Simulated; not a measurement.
# BiLi3, r2SCAN: a self-consistent calculation at fixed positions

Program: an electronic-structure code (development build), plane waves with its own PAW datasets. The cell is a known structure type with other elements put in, then strained and with its atoms displaced. It was generated, and needn't be a real material.

## Input

Lengths are in Å, energies in eV and positions fractional. Keys for the starting density, mixing and convergence are left out.

```yaml
crystal:
  lattice:
    - [3.976723, 0.058502, -0.045585]
    - [0.058502, 4.125341, -0.007009]
    - [-0.045585, -0.007009, 4.005586]
  atoms:
    - { symbol: Bi, position: [0.024489, 0.02924, 0.981464] }
    - { symbol: Li, position: [0.994233, 0.505022, 0.504781] }
    - { symbol: Li, position: [0.491646, 0.003788, 0.495345] }
    - { symbol: Li, position: [0.502603, 0.559796, 0.983962] }
kpoints:
  mp_grid: { grid: [5, 5, 5], shift: [0.0, 0.5, 0.0] }
magnetization:
  spin_polarized: false
scf:
  occupations: { method: methfessel_paxton, width: 0.0243 }
  lower_state_search: "off"
hamiltonian:
  pseudopotentials: { kind: paw }
  xc: r2scan
basis:
  ecutwfc: 500
```

## Result

- Free energy: -13027.8479 eV per cell, -3256.9620 eV per atom (its zero depends on the PAW datasets)
- Energy extrapolated to zero smearing: -13027.8478 eV per cell
- Valence electrons: 24
- k-points at the start of the run: 63
- Spin: not polarised

Electrons near each atom are the smooth valence density's integral over a sphere (radii in Å: Bi 1.40, Li 1.40). The spheres may overlap, only waves up to 11 Å⁻¹ are summed, and the values aren't ionic charges.

| Atom | Electrons |
|---|---|
| Bi 1 | 13.06 |
| Li 2 | 2.79 |
| Li 3 | 2.85 |
| Li 4 | 2.81 |

Long-wave Fourier components of the smooth valence density, as its integral over the cell times exp(-iG·r), in electrons:

| h k l | d, Å | Re | Im |
|---|---|---|---|
| 0 1 0 | 4.124 | 8.29 | -1.09 |
| 0 0 1 | 4.005 | 8.06 | 1.43 |
| 1 0 0 | 3.975 | 7.96 | -1.59 |
| 1 1 0 | 2.904 | 5.23 | -3.28 |
| 0 1 -1 | 2.877 | 5.58 | -1.29 |
| 0 1 1 | 2.869 | 5.73 | -0.13 |
| 1 0 -1 | 2.854 | 5.41 | -1.86 |
| 1 -1 0 | 2.821 | 5.43 | 0.60 |
| 1 0 1 | 2.789 | 5.46 | -0.28 |
| 1 1 -1 | 2.372 | 9.85 | -3.25 |
| 1 1 1 | 2.330 | 10.2 | -1.65 |
| 1 -1 -1 | 2.322 | 10.3 | 0.16 |
| 1 -1 1 | 2.291 | 9.99 | 1.73 |
| 0 2 0 | 2.062 | 8.31 | -2.80 |

This state isn't known to be the ground state.
